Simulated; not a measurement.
# Rh4Al2Ca4, a composed functional: a self-consistent calculation at fixed positions

Program: an electronic-structure code (development build), plane waves with its own PAW datasets. The cell is a known structure type with other elements put in, then strained and with its atoms displaced. It was generated, and needn't be a real material.

## Input

Lengths are in Å, energies in eV and positions fractional. Keys for the starting density, mixing and convergence are left out.

```yaml
crystal:
  lattice:
    - [0.028925, 5.648656, -0.053589]
    - [4.791029, -2.799207, 0.034353]
    - [1.60143, 0.078658, -7.507651]
  atoms:
    - { symbol: Rh, position: [0.237442, 0.227848, 0.996766] }
    - { symbol: Rh, position: [0.980785, 0.732316, 0.494525] }
    - { symbol: Rh, position: [0.722174, 0.738591, 0.007139] }
    - { symbol: Rh, position: [0.974957, 0.231131, 0.492211] }
    - { symbol: Al, position: [0.124507, 0.986275, 0.758954] }
    - { symbol: Al, position: [0.877316, 0.006001, 0.2438] }
    - { symbol: Ca, position: [0.488477, 0.701765, 0.657559] }
    - { symbol: Ca, position: [0.780571, 0.308521, 0.853191] }
    - { symbol: Ca, position: [0.532183, 0.294888, 0.353699] }
    - { symbol: Ca, position: [0.221523, 0.698373, 0.163298] }
kpoints:
  mp_grid: { grid: [4, 4, 3], shift: [0.0, 0.5, 0.5] }
magnetization:
  spin_polarized: false
scf:
  occupations: { method: fermi_dirac }
  lower_state_search: "off"
hamiltonian:
  pseudopotentials: { kind: paw }
  xc: { exchange: r2scan, correlation: pbe }
basis:
  ecutwfc: 500
```

## Result

- Free energy: -34031.5282 eV per cell, -3403.1528 eV per atom (its zero depends on the PAW datasets)
- Energy extrapolated to zero smearing: -34031.4454 eV per cell
- Valence electrons: 114
- k-points at the start of the run: 24
- Spin: not polarised

Electrons near each atom are the smooth valence density's integral over a sphere (radii in Å: Rh 1.40, Al 1.40, Ca 1.40). The spheres may overlap, only waves up to 11 Å⁻¹ are summed, and the values aren't ionic charges.

| Atom | Electrons |
|---|---|
| Rh 1 | 16.43 |
| Rh 2 | 16.37 |
| Rh 3 | 16.38 |
| Rh 4 | 16.39 |
| Al 5 | 2.32 |
| Al 6 | 2.52 |
| Ca 7 | 8.51 |
| Ca 8 | 8.51 |
| Ca 9 | 8.52 |
| Ca 10 | 8.53 |

Long-wave Fourier components of the smooth valence density, as its integral over the cell times exp(-iG·r), in electrons:

| h k l | d, Å | Re | Im |
|---|---|---|---|
| 0 0 1 | 7.509 | -0.05 | -1.86 |
| 1 0 0 | 4.855 | 17.0 | 4.76 |
| 1 -1 0 | 4.828 | 17.5 | 0.13 |
| 0 1 0 | 4.701 | -5.22 | 0.26 |
| 0 1 1 | 4.417 | 1.06 | -0.28 |
| 1 0 1 | 4.327 | -25.5 | -5.43 |
| 1 -1 -1 | 4.239 | 25.5 | -0.11 |
| 1 -1 1 | 3.904 | 10.4 | 1.75 |
| 1 0 -1 | 3.866 | -10.6 | -2.41 |
| 0 0 2 | 3.755 | 39.1 | 2.38 |
| 0 1 -1 | 3.659 | 0.08 | 0.20 |
| 0 1 2 | 3.284 | 25.4 | -1.94 |
| 1 0 2 | 3.164 | 12.4 | 6.03 |
| 1 -1 -2 | 3.103 | 12.1 | 1.35 |

This state isn't known to be the ground state.
